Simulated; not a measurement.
# RhLiO2, B3LYP5: a self-consistent calculation at fixed positions

Program: an electronic-structure code (development build), plane waves with its own PAW datasets. The cell is strained, with displaced atoms. It was generated, and needn't be a real material.

## Input

Lengths are in Å, energies in eV and positions fractional. Keys for the starting density, mixing and convergence are left out.

```yaml
crystal:
  lattice:
    - [3.01821, -0.004558, 0.072864]
    - [-1.513052, 2.630503, 0.018863]
    - [-1.395414, 0.979131, 4.660921]
  atoms:
    - { symbol: Rh, position: [0.007558, 0.015516, 0.988555], spin: 1.0 }
    - { symbol: Li, position: [0.503755, 0.505881, 0.504958], spin: 0.0 }
    - { symbol: O, position: [0.231521, 0.7588, 0.73752], spin: 0.0 }
    - { symbol: O, position: [0.776025, 0.292601, 0.21853], spin: 0.0 }
kpoints:
  mp_grid: { grid: [4, 4, 2], shift: [0, 0, 0] }
magnetization:
  spin_polarized: true
scf:
  occupations: { method: gaussian, width: 0.0212 }
hamiltonian:
  pseudopotentials: { kind: paw }
  xc: b3lyp5
basis:
  ecutwfc: 420
```

## Result

The hybrid ran on the mesh above. Its free energy and density were then corrected to a 7×7×4 mesh, by adding the change that a BLYP run showed between the two meshes.

- Free energy: -7752.3620 eV per cell, -1938.0905 eV per atom (its zero depends on the PAW datasets)
- Valence electrons: 32
- k-points at the start of the run: 20
- Spin: collinear, with every site's spin moment under 0.01 μB

Electrons near each atom are the smooth valence density's integral over a sphere (radii in Å: Rh 1.40, Li 1.40, O 0.95). The spheres may overlap, only waves up to 11 Å⁻¹ are summed, and the values aren't ionic charges.

| Atom | Electrons |
|---|---|
| Rh 1 | 16.61 |
| Li 2 | 3.32 |
| O 3 | 5.74 |
| O 4 | 5.74 |

Long-wave Fourier components of the smooth valence density, as the integral over the cell of the density times exp(-iG·r), in electrons:

| h k l | d, Å | Re | Im |
|---|---|---|---|
| 0 0 1 | 4.672 | 11.9 | 1.16 |
| 1 0 0 | 2.596 | 8.71 | -0.44 |
| 1 -1 -1 | 2.566 | 6.78 | -0.27 |
| 0 1 0 | 2.562 | 6.64 | -0.70 |
| 0 1 1 | 2.495 | 2.83 | -0.17 |
| 1 -1 0 | 2.472 | 2.86 | -0.61 |
| 1 0 -1 | 2.397 | 2.86 | 0.19 |
| 0 0 2 | 2.336 | 2.89 | -0.90 |
| 1 0 1 | 2.160 | 15.6 | 0.85 |
| 1 -1 -2 | 2.078 | 14.8 | -1.41 |
| 0 1 -1 | 2.060 | 14.3 | -3.01 |
| 0 1 2 | 1.959 | 5.04 | 0.44 |
| 1 -1 1 | 1.935 | 4.79 | 0.78 |
| 1 0 -2 | 1.852 | 3.09 | -0.79 |

This state isn't known to be the ground state.
